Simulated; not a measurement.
# ZrSnPt, HSE06: a self-consistent calculation at fixed positions

Program: an electronic-structure code (development build), plane waves with its own PAW datasets. The cell is a known structure type with other elements put in, then strained and with its atoms displaced. It was generated, and needn't be a real material.

## Input

Lengths are in Å, energies in eV and positions fractional. Keys for the starting density, mixing and convergence are left out.

```yaml
crystal:
  lattice:
    - [-0.029179, 3.036975, 3.319431]
    - [3.268951, -0.065797, 3.356048]
    - [3.181637, 2.986279, 0.021517]
  atoms:
    - { symbol: Zr, position: [0.042783, 0.971643, 0.921629] }
    - { symbol: Sn, position: [0.343843, 0.218298, 0.183076] }
    - { symbol: Pt, position: [0.553204, 0.475401, 0.434573] }
kpoints:
  mp_grid: { grid: [3, 3, 3], shift: [0, 0, 0] }
magnetization:
  spin_polarized: false
scf:
  occupations: { method: fermi_dirac, width: 0.1114 }
hamiltonian:
  pseudopotentials: { kind: paw }
  xc: hse06
basis:
  ecutwfc: 420
```

## Result

The hybrid ran on the mesh above. Its free energy and density were then corrected to a 5×5×5 mesh, by adding the change that a PBE run showed between the two meshes.

- Free energy: -22740.4303 eV per cell, -7580.1434 eV per atom (its zero depends on the PAW datasets)
- Valence electrons: 44
- k-points at the start of the run: 14
- Spin: not polarised

Electrons near each atom are the smooth valence density's integral over a sphere (radii in Å: Zr 1.40, Sn 1.40, Pt 1.40). The spheres may overlap, only waves up to 11 Å⁻¹ are summed, and the values aren't ionic charges.

| Atom | Electrons |
|---|---|
| Zr 1 | 9.95 |
| Sn 2 | 12.71 |
| Pt 3 | 17.03 |

Long-wave Fourier components of the smooth valence density, as the integral over the cell of the density times exp(-iG·r), in electrons:

| h k l | d, Å | Re | Im |
|---|---|---|---|
| 0 1 0 | 3.765 | -3.74 | -10.2 |
| 1 0 0 | 3.712 | -10.5 | -5.61 |
| 1 1 1 | 3.659 | -6.14 | 9.36 |
| 0 0 1 | 3.629 | -1.59 | -10.3 |
| 1 1 0 | 3.327 | 9.95 | 0.68 |
| 0 1 1 | 3.238 | 7.67 | 5.09 |
| 1 0 1 | 3.043 | 8.53 | 3.58 |
| 1 2 1 | 2.341 | 17.3 | 6.85 |
| 1 0 -1 | 2.300 | 12.0 | -13.4 |
| 1 -1 0 | 2.260 | 14.6 | -9.62 |
| 0 1 -1 | 2.250 | 17.0 | -4.45 |
| 2 1 1 | 2.240 | 16.5 | -3.45 |
| 1 1 2 | 2.178 | 13.4 | 9.79 |
| 1 2 0 | 2.003 | -2.11 | 5.49 |

This state isn't known to be the ground state.
